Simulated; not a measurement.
# YbO2Rb, r2SCAN with spin-orbit coupling: a self-consistent calculation at fixed positions

Program: an electronic-structure code (development build), plane waves with its own PAW datasets. The cell is a known structure type with other elements put in, at an estimated volume. It was generated, and needn't be a real material.

## Input

Lengths are in Å, energies in eV and positions fractional. Keys for the starting density, mixing and convergence are left out.

```yaml
crystal:
  lattice:
    - [3.402309, 0.0, 0.0]
    - [-1.701154, 2.946488, 0.0]
    - [0.0, -1.964322, 6.358846]
  atoms:
    - { symbol: Yb, position: [0.5, 0.0, 0.5], spin: 1, spin_axis: [0.90778, 0.2129, -0.36138] }
    - { symbol: O, position: [0.223, 0.446, 0.669] }
    - { symbol: O, position: [0.777, 0.554, 0.331] }
    - { symbol: Rb, position: [0.0, 0.0, 0.0] }
kpoints:
  mp_grid: { grid: [6, 6, 3], shift: [0.0, 0.0, 0.0] }
magnetization:
  noncollinear: true
  spin_orbit: true
scf:
  occupations: { method: fermi_dirac }
hamiltonian:
  pseudopotentials: { kind: paw_fr }
  xc: r2scan
basis:
  ecutwfc: 500
```

## Result

- Free energy: -18198.7096 eV per cell, -4549.6774 eV per atom (its zero depends on the PAW datasets)
- Energy extrapolated to zero smearing: -18198.7005 eV per cell
- Valence electrons: 45
- k-points at the start of the run: 56
- Spin: spinor wavefunctions
- Total spin moment of the cell: about (0.8, 0.2, -0.3) μB

Electrons near each atom are the smooth valence density's integral over a sphere (radii in Å: Yb 1.40, O 0.95, Rb 1.40). The spheres may overlap, only waves up to 11 Å⁻¹ are summed, and the values aren't ionic charges. The spin moments are the program's own, under a smooth weight round each atom that overlaps its neighbours', so an atom can show some of a neighbour's spin and they needn't add up to the total.

| Atom | Electrons | Spin moment (x, y, z), μB |
|---|---|---|
| Yb 1 | 22.20 | 0.74, 0.17, -0.30 |
| O 2 | 5.74 | 0.06, 0.01, -0.02 |
| O 3 | 5.74 | 0.06, 0.01, -0.02 |
| Rb 4 | 7.54 | 0.00, 0.00, 0.00 |

Long-wave Fourier components of the smooth valence density, as the integral over the cell of the density times exp(-iG·r), in electrons:

| h k l | d, Å | Re | Im |
|---|---|---|---|
| 0 0 1 | 6.359 | -19.9 | 0.00 |
| 0 0 2 | 3.179 | 16.2 | 0.00 |
| 0 1 -1 | 2.912 | -10.4 | 0.00 |
| 1 0 0 | 2.912 | -10.4 | 0.00 |
| 1 -1 0 | 2.912 | -10.4 | 0.00 |
| 0 1 0 | 2.815 | 11.2 | 0.00 |
| 1 0 -1 | 2.815 | 11.2 | 0.00 |
| 1 -1 1 | 2.815 | 11.2 | 0.00 |
| 1 0 1 | 2.507 | 23.9 | 0.00 |
| 0 1 -2 | 2.507 | 23.9 | 0.00 |
| 1 -1 -1 | 2.507 | 23.9 | 0.00 |
| 0 1 1 | 2.332 | -5.41 | 0.00 |
| 1 0 -2 | 2.332 | -5.41 | 0.00 |
| 1 -1 2 | 2.332 | -5.41 | 0.00 |

This state isn't known to be the ground state.
